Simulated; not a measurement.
# Fe4Mo8, a composed functional: a self-consistent calculation at fixed positions

Program: an electronic-structure code (development build), plane waves with its own PAW datasets. The cell is a known structure type with other elements put in, at an estimated volume. It was generated, and needn't be a real material.

## Input

Lengths are in Å, energies in eV and positions fractional. Keys for the starting density, mixing and convergence are left out.

```yaml
crystal:
  lattice:
    - [4.882948, 0.0, 0.0]
    - [0.0, 6.213255, 0.0]
    - [0.0, 0.0, 5.37279]
  atoms:
    - { symbol: Fe, position: [0.0, 0.375, 0.25] }
    - { symbol: Fe, position: [0.5, 0.125, 0.75] }
    - { symbol: Fe, position: [0.0, 0.625, 0.75] }
    - { symbol: Fe, position: [0.5, 0.875, 0.25] }
    - { symbol: Mo, position: [0.245, 0.125, 0.083] }
    - { symbol: Mo, position: [0.255, 0.375, 0.583] }
    - { symbol: Mo, position: [0.745, 0.375, 0.917] }
    - { symbol: Mo, position: [0.755, 0.125, 0.417] }
    - { symbol: Mo, position: [0.755, 0.875, 0.917] }
    - { symbol: Mo, position: [0.745, 0.625, 0.417] }
    - { symbol: Mo, position: [0.255, 0.625, 0.083] }
    - { symbol: Mo, position: [0.245, 0.875, 0.583] }
kpoints:
  mp_grid: { grid: [4, 3, 4], shift: [0.5, 0.0, 0.0] }
magnetization:
  spin_polarized: false
scf:
  occupations: { method: fermi_dirac, width: 0.0896 }
  lower_state_search: "off"
hamiltonian:
  pseudopotentials: { kind: paw }
  xc: { exchange: r2scan, correlation: pbe }
basis:
  ecutwfc: 500
```

## Result

- Free energy: -57658.8196 eV per cell, -4804.9016 eV per atom (its zero depends on the PAW datasets)
- Energy extrapolated to zero smearing: -57658.7022 eV per cell
- Valence electrons: 176
- k-points at the start of the run: 12
- Spin: not polarised

Electrons near each atom are the smooth valence density's integral over a sphere (radii in Å: Fe 1.40, Mo 1.40). The spheres may overlap, only waves up to 11 Å⁻¹ are summed, and the values aren't ionic charges.

| Atom | Electrons |
|---|---|
| Fe 1 | 18.10 |
| Fe 2 | 18.10 |
| Fe 3 | 18.10 |
| Fe 4 | 18.10 |
| Mo 5 | 13.26 |
| Mo 6 | 13.26 |
| Mo 7 | 13.26 |
| Mo 8 | 13.26 |
| Mo 9 | 13.26 |
| Mo 10 | 13.26 |
| Mo 11 | 13.26 |
| Mo 12 | 13.26 |

Long-wave Fourier components of the smooth valence density, as its integral over the cell times exp(-iG·r), in electrons:

| h k l | d, Å | Re | Im |
|---|---|---|---|
| 1 1 0 | 3.839 | -35.0 | 0.00 |
| 1 -1 0 | 3.839 | -35.0 | 0.00 |
| 1 1 1 | 3.124 | -34.1 | 0.00 |
| 1 1 -1 | 3.124 | 34.1 | 0.00 |
| 1 -1 1 | 3.124 | 34.1 | 0.00 |
| 1 -1 -1 | 3.124 | -34.1 | 0.00 |
| 0 2 0 | 3.107 | 0.07 | 0.00 |
| 0 2 1 | 2.689 | 16.0 | 0.00 |
| 0 2 -1 | 2.689 | -16.0 | 0.00 |
| 0 0 2 | 2.686 | -15.7 | 0.00 |
| 2 0 0 | 2.442 | -7.85 | 0.00 |
| 1 2 1 | 2.356 | -39.5 | 0.00 |
| 1 2 -1 | 2.356 | -39.5 | 0.00 |
| 1 -2 1 | 2.356 | 39.5 | 0.00 |

This state isn't known to be the ground state.
